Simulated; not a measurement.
# LuZnF3, a composed functional: a self-consistent calculation at fixed positions

Program: an electronic-structure code (development build), plane waves with its own PAW datasets. The cell is a known structure type with other elements put in, at an estimated volume. It was generated, and needn't be a real material.

## Input

Lengths are in Å, energies in eV and positions fractional. Keys for the starting density, mixing and convergence are left out.

```yaml
crystal:
  lattice:
    - [3.866144, 0.0, 0.0]
    - [0.0, 3.866144, 0.0]
    - [0.0, 0.0, 3.866144]
  atoms:
    - { symbol: Lu, position: [0.0, 0.0, 0.0] }
    - { symbol: Zn, position: [0.5, 0.5, 0.5] }
    - { symbol: F, position: [0.5, 0.5, 0.0] }
    - { symbol: F, position: [0.0, 0.5, 0.5] }
    - { symbol: F, position: [0.5, 0.0, 0.5] }
kpoints:
  mp_grid: { grid: [3, 3, 3], shift: [0, 0, 0] }
magnetization:
  spin_polarized: false
scf:
  occupations: { method: fermi_dirac, width: 0.0599 }
hamiltonian:
  pseudopotentials: { kind: paw }
  xc: { exchange: pbe, correlation: pbe, exx: { coeff: 0.257 } }
basis:
  ecutwfc: 420
```

## Result

The hybrid ran on the mesh above. Its free energy and density were then corrected to a 5×5×5 mesh, by adding the change that a PBE run showed between the two meshes.

- Free energy: -20472.7773 eV per cell, -4094.5555 eV per atom (its zero depends on the PAW datasets)
- Valence electrons: 58
- k-points at the start of the run: 4
- Spin: not polarised

Electrons near each atom are the smooth valence density's integral over a sphere (radii in Å: Lu 1.40, Zn 1.40, F 0.96). The spheres may overlap, only waves up to 11 Å⁻¹ are summed, and the values aren't ionic charges.

| Atom | Electrons |
|---|---|
| Lu 1 | 22.69 |
| Zn 2 | 12.40 |
| F 3 | 6.82 |
| F 4 | 6.82 |
| F 5 | 6.82 |

Long-wave Fourier components of the smooth valence density, as its integral over the cell times exp(-iG·r), in electrons:

| h k l | d, Å | Re | Im |
|---|---|---|---|
| 0 0 1 | 3.866 | 3.99 | 0.00 |
| 0 1 0 | 3.866 | 3.99 | 0.00 |
| 1 0 0 | 3.866 | 3.99 | 0.00 |
| 0 1 1 | 2.734 | 19.0 | 0.00 |
| 0 1 -1 | 2.734 | 19.0 | 0.00 |
| 1 0 1 | 2.734 | 19.0 | 0.00 |
| 1 0 -1 | 2.734 | 19.0 | 0.00 |
| 1 1 0 | 2.734 | 19.0 | 0.00 |
| 1 -1 0 | 2.734 | 19.0 | 0.00 |
| 1 1 1 | 2.232 | 20.2 | 0.00 |
| 1 1 -1 | 2.232 | 20.2 | 0.00 |
| 1 -1 1 | 2.232 | 20.2 | 0.00 |
| 1 -1 -1 | 2.232 | 20.2 | 0.00 |
| 0 0 2 | 1.933 | 30.2 | 0.00 |

This state isn't known to be the ground state.
